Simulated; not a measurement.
# Pt2Cl6Re, PBE: a self-consistent calculation at fixed positions

Program: an electronic-structure code (development build), plane waves with its own PAW datasets. The cell is a slab in vacuum. It was generated, and needn't be a real material.

## Input

Lengths are in Å, energies in eV and positions fractional. Keys for the starting density, mixing and convergence are left out.

```yaml
crystal:
  lattice:
    - [6.64046, 0.0, 0.0]
    - [0.154163, -9.663753, 0.0]
    - [0.0, 0.0, 15.146774]
  atoms:
    - { symbol: Pt, position: [0.879433, 0.365831, 0.169988] }
    - { symbol: Pt, position: [0.880323, 0.86581, 0.174409] }
    - { symbol: Cl, position: [0.378036, 0.387354, 0.171883] }
    - { symbol: Cl, position: [0.113602, 0.107947, 0.052277] }
    - { symbol: Cl, position: [0.389442, 0.837644, 0.173081] }
    - { symbol: Cl, position: [0.151599, 0.612961, 0.066729] }
    - { symbol: Cl, position: [0.612994, 0.616546, 0.068063] }
    - { symbol: Cl, position: [0.654039, 0.117475, 0.049949] }
    - { symbol: Re, position: [0.387281, 0.618051, 0.172451] }
kpoints:
  mp_grid: { grid: [3, 2, 1], shift: [0.5, 0.0, 0.0] }
magnetization:
  spin_polarized: false
scf:
  occupations: { method: fermi_dirac }
  lower_state_search: "off"
hamiltonian:
  pseudopotentials: { kind: paw }
  xc: pbe
basis:
  ecutwfc: 420
```

## Result

- Free energy: -42381.4886 eV per cell, -4709.0543 eV per atom (its zero depends on the PAW datasets)
- Energy extrapolated to zero smearing: -42381.1595 eV per cell
- Valence electrons: 93
- k-points at the start of the run: 4
- Spin: not polarised

Electrons near each atom are the smooth valence density's integral over a sphere (radii in Å: Pt 1.40, Cl 1.28, Re 1.40). The spheres may overlap, only waves up to 11 Å⁻¹ are summed, and the values aren't ionic charges.

| Atom | Electrons |
|---|---|
| Pt 1 | 16.42 |
| Pt 2 | 16.43 |
| Cl 3 | 6.22 |
| Cl 4 | 5.94 |
| Cl 5 | 6.32 |
| Cl 6 | 6.21 |
| Cl 7 | 6.26 |
| Cl 8 | 5.94 |
| Re 9 | 13.98 |

Long-wave Fourier components of the smooth valence density, as its integral over the cell times exp(-iG·r), in electrons:

| h k l | d, Å | Re | Im |
|---|---|---|---|
| 0 0 1 | 15.147 | 55.2 | -65.6 |
| 0 1 0 | 9.664 | -11.4 | 10.5 |
| 0 1 1 | 8.147 | 5.08 | 15.0 |
| 0 1 -1 | 8.147 | -15.1 | -6.58 |
| 0 0 2 | 7.573 | -14.3 | -65.6 |
| 1 0 0 | 6.640 | 4.66 | 5.56 |
| 1 0 1 | 6.081 | 7.04 | -1.33 |
| 1 0 -1 | 6.081 | -2.48 | 6.66 |
| 0 1 2 | 5.961 | 15.6 | 3.38 |
| 0 1 -2 | 5.961 | -1.99 | -17.4 |
| 1 1 0 | 5.514 | 16.6 | -0.25 |
| 1 -1 0 | 5.432 | 2.08 | 16.6 |
| 1 1 1 | 5.181 | 8.81 | -13.0 |
| 1 1 -1 | 5.181 | 9.22 | 12.3 |

This state isn't known to be the ground state.
